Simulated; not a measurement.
# Rh2Sm2, PBE +U: a self-consistent calculation at fixed positions

Program: an electronic-structure code (development build), plane waves with its own PAW datasets. The cell matches entry 2310183 of the Crystallography Open Database, at 0.978 times its volume per atom.

## Input

Lengths are in Å, energies in eV and positions fractional. Keys for the starting density, mixing and convergence are left out.

```yaml
crystal:
  lattice:
    - [6.87769174, 0.0, 0.0]
    - [0.0, 3.43884587, 0.0]
    - [0.0, 0.0, 3.43884587]
  atoms:
    - { symbol: Rh, position: [0.0, 0.0, 0.0], spin: 1.0 }
    - { symbol: Rh, position: [0.5, 0.0, 0.0], spin: 1.0 }
    - { symbol: Sm, position: [0.25, 0.5, 0.5], spin: 5.0 }
    - { symbol: Sm, position: [0.75, 0.5, 0.5], spin: 5.0 }
kpoints:
  mp_grid: { grid: [3, 5, 5], shift: [0.0, 0.0, 0.0] }
magnetization:
  spin_polarized: true
scf:
  occupations: { method: fermi_dirac }
hamiltonian:
  pseudopotentials: { kind: paw }
  xc: pbe
  hubbard:
    projectors: all-electron-ortho-atomic
    sites:
      - { species: Rh, l: d, u_eff: 3.38 }
      - { species: Sm, l: f, u_eff: 6.26 }
basis:
  ecutwfc: 420
```

## Result

- Free energy: -29290.2456 eV per cell, -7322.5614 eV per atom (its zero depends on the PAW datasets)
- Energy extrapolated to zero smearing: -29290.2099 eV per cell
- Valence electrons: 66
- k-points at the start of the run: 38 (the crystal's symmetry wasn't imposed)
- Spin: collinear
- Total spin moment of the cell: about 10.0 μB

Electrons near each atom are the smooth valence density's integral over a sphere (radii in Å: Rh 1.40, Sm 1.40). The spheres may overlap, only waves up to 11 Å⁻¹ are summed, and the values aren't ionic charges. The spin moments are the program's own, from other spheres that don't overlap.

| Atom | Electrons | Spin moment, μB |
|---|---|---|
| Rh 1 | 16.36 | -0.30 |
| Rh 2 | 16.36 | -0.30 |
| Sm 3 | 13.72 | 5.11 |
| Sm 4 | 13.72 | 5.11 |

Long-wave Fourier components of the smooth valence density, as its integral over the cell times exp(-iG·r), in electrons:

| h k l | d, Å | Re | Im |
|---|---|---|---|
| 0 0 1 | 3.439 | 4.61 | 0.00 |
| 0 1 0 | 3.439 | 4.61 | 0.00 |
| 2 0 0 | 3.439 | 4.62 | 0.00 |
| 0 1 1 | 2.432 | 30.9 | 0.00 |
| 0 1 -1 | 2.432 | 30.9 | 0.00 |
| 2 0 1 | 2.432 | 31.0 | 0.00 |
| 2 0 -1 | 2.432 | 31.0 | 0.00 |
| 2 1 0 | 2.432 | 31.0 | 0.00 |
| 2 -1 0 | 2.432 | 31.0 | 0.00 |
| 2 1 1 | 1.985 | 3.14 | 0.00 |
| 2 1 -1 | 1.985 | 3.14 | 0.00 |
| 2 -1 1 | 1.985 | 3.14 | 0.00 |
| 2 -1 -1 | 1.985 | 3.14 | 0.00 |
| 0 0 2 | 1.719 | 17.5 | 0.00 |

This state isn't known to be the ground state. An open f shell has many self-consistent states, and a run often ends in a higher one.
